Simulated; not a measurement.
# ScGaNi2, BLYP: a self-consistent calculation at fixed positions

Program: an electronic-structure code (development build), plane waves with its own PAW datasets. The cell is strained, with displaced atoms. It was generated, and needn't be a real material.

## Input

Lengths are in Å, energies in eV and positions fractional. Keys for the starting density, mixing and convergence are left out.

```yaml
crystal:
  lattice:
    - [0.009095, 2.943895, 2.96843]
    - [2.993086, 0.013816, 2.963709]
    - [3.011436, 2.957524, -0.004533]
  atoms:
    - { symbol: Sc, position: [0.510912, 0.496136, 0.512679] }
    - { symbol: Ga, position: [0.993388, 0.995191, 0.000256] }
    - { symbol: Ni, position: [0.239101, 0.249515, 0.253581] }
    - { symbol: Ni, position: [0.755295, 0.761233, 0.733009] }
kpoints:
  mp_grid: { grid: [5, 5, 5], shift: [0.5, 0.5, 0.0] }
magnetization:
  spin_polarized: false
scf:
  occupations: { method: fermi_dirac }
  lower_state_search: "off"
hamiltonian:
  pseudopotentials: { kind: paw }
  xc: blyp
basis:
  ecutwfc: 420
```

## Result

- Free energy: -17633.0711 eV per cell, -4408.2678 eV per atom (its zero depends on the PAW datasets)
- Energy extrapolated to zero smearing: -17633.0256 eV per cell
- Valence electrons: 60
- k-points at the start of the run: 63
- Spin: not polarised

Electrons near each atom are the smooth valence density's integral over a sphere (radii in Å: Sc 1.40, Ga 1.40, Ni 1.38). The spheres may overlap, only waves up to 11 Å⁻¹ are summed, and the values aren't ionic charges.

| Atom | Electrons |
|---|---|
| Sc 1 | 10.05 |
| Ga 2 | 12.55 |
| Ni 3 | 17.94 |
| Ni 4 | 17.94 |

Long-wave Fourier components of the smooth valence density, as the integral over the cell of the density times exp(-iG·r), in electrons:

| h k l | d, Å | Re | Im |
|---|---|---|---|
| 0 0 1 | 3.443 | 0.81 | 0.48 |
| 1 1 1 | 3.436 | 2.03 | 1.56 |
| 1 0 0 | 3.422 | 4.16 | 0.92 |
| 0 1 0 | 3.415 | 3.74 | 0.09 |
| 0 1 1 | 2.998 | -11.8 | -0.32 |
| 1 1 0 | 2.968 | -11.7 | 0.81 |
| 1 0 1 | 2.944 | -11.8 | -2.20 |
| 1 0 -1 | 2.112 | 33.3 | -0.17 |
| 1 1 2 | 2.110 | 33.3 | 1.10 |
| 1 2 1 | 2.106 | 33.3 | 0.12 |
| 1 -1 0 | 2.091 | 33.2 | 0.80 |
| 2 1 1 | 2.090 | 33.0 | 0.92 |
| 0 1 -1 | 2.090 | 33.0 | -0.97 |
| 0 1 2 | 1.809 | 4.65 | 0.73 |

This state isn't known to be the ground state. Spin polarisation was switched off, and a magnetic state may lie much lower.
